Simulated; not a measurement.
# CdCrF5N, a composed functional: a self-consistent calculation at fixed positions

Program: an electronic-structure code (development build), plane waves with its own PAW datasets. The cell is a crystal's, with a point defect. It was generated, and needn't be a real material.

## Input

Lengths are in Å, energies in eV and positions fractional. Keys for the starting density, mixing and convergence are left out.

```yaml
crystal:
  lattice:
    - [2.390676, 4.444346, 0.129707]
    - [-2.404916, 4.452568, -0.037977]
    - [0.157804, -2.917297, 4.552489]
  atoms:
    - { symbol: Cd, position: [0.502601, 0.495774, 0.498074] }
    - { symbol: Cr, position: [0.990639, 0.983475, 0.973916] }
    - { symbol: F, position: [0.220493, 0.629303, 0.763796] }
    - { symbol: F, position: [0.932468, 0.203346, 0.776718] }
    - { symbol: F, position: [0.635926, 0.916235, 0.766001] }
    - { symbol: F, position: [0.78292, 0.346476, 0.236648] }
    - { symbol: "N", position: [0.064152, 0.782531, 0.228887] }
    - { symbol: F, position: [0.360531, 0.079299, 0.23277] }
kpoints:
  mp_grid: { grid: [5, 5, 4], shift: [0.0, 0.0, 0.0] }
magnetization:
  spin_polarized: false
scf:
  occupations: { method: fermi_dirac }
  lower_state_search: "off"
hamiltonian:
  pseudopotentials: { kind: paw }
  xc: { exchange: { slater: 0.37, rpbe: 0.63 }, correlation: lda }
basis:
  ecutwfc: 420
```

## Result

- Free energy: -16052.3769 eV per cell, -2006.5471 eV per atom (its zero depends on the PAW datasets)
- Energy extrapolated to zero smearing: -16052.3167 eV per cell
- Valence electrons: 74
- k-points at the start of the run: 51
- Spin: not polarised

Electrons near each atom are the smooth valence density's integral over a sphere (radii in Å: Cd 1.40, Cr 1.40, F 0.96, N 1.02). The spheres may overlap, only waves up to 11 Å⁻¹ are summed, and the values aren't ionic charges.

| Atom | Electrons |
|---|---|
| Cd 1 | 18.91 |
| Cr 2 | 16.34 |
| F 3 | 6.85 |
| F 4 | 6.78 |
| F 5 | 6.77 |
| F 6 | 6.81 |
| N 7 | 4.51 |
| F 8 | 6.72 |

Long-wave Fourier components of the smooth valence density, as its integral over the cell times exp(-iG·r), in electrons:

| h k l | d, Å | Re | Im |
|---|---|---|---|
| 0 0 1 | 4.574 | -1.29 | 3.52 |
| 1 1 -1 | 4.205 | 1.20 | -1.24 |
| 1 0 0 | 4.104 | -1.27 | 1.67 |
| 0 1 0 | 3.981 | 0.61 | -1.65 |
| 1 1 0 | 3.768 | 27.8 | 0.72 |
| 0 1 -1 | 3.680 | 31.6 | -1.01 |
| 1 0 -1 | 3.480 | 26.5 | -2.94 |
| 1 0 1 | 2.755 | 20.7 | 3.71 |
| 1 1 -2 | 2.689 | 19.1 | -0.95 |
| 0 1 1 | 2.600 | 15.8 | 2.41 |
| 1 2 -1 | 2.526 | 9.80 | 1.22 |
| 2 1 -1 | 2.516 | 4.83 | -2.35 |
| 1 -1 0 | 2.394 | 7.85 | 1.94 |
| 1 1 1 | 2.358 | -8.35 | 2.93 |

This state isn't known to be the ground state.
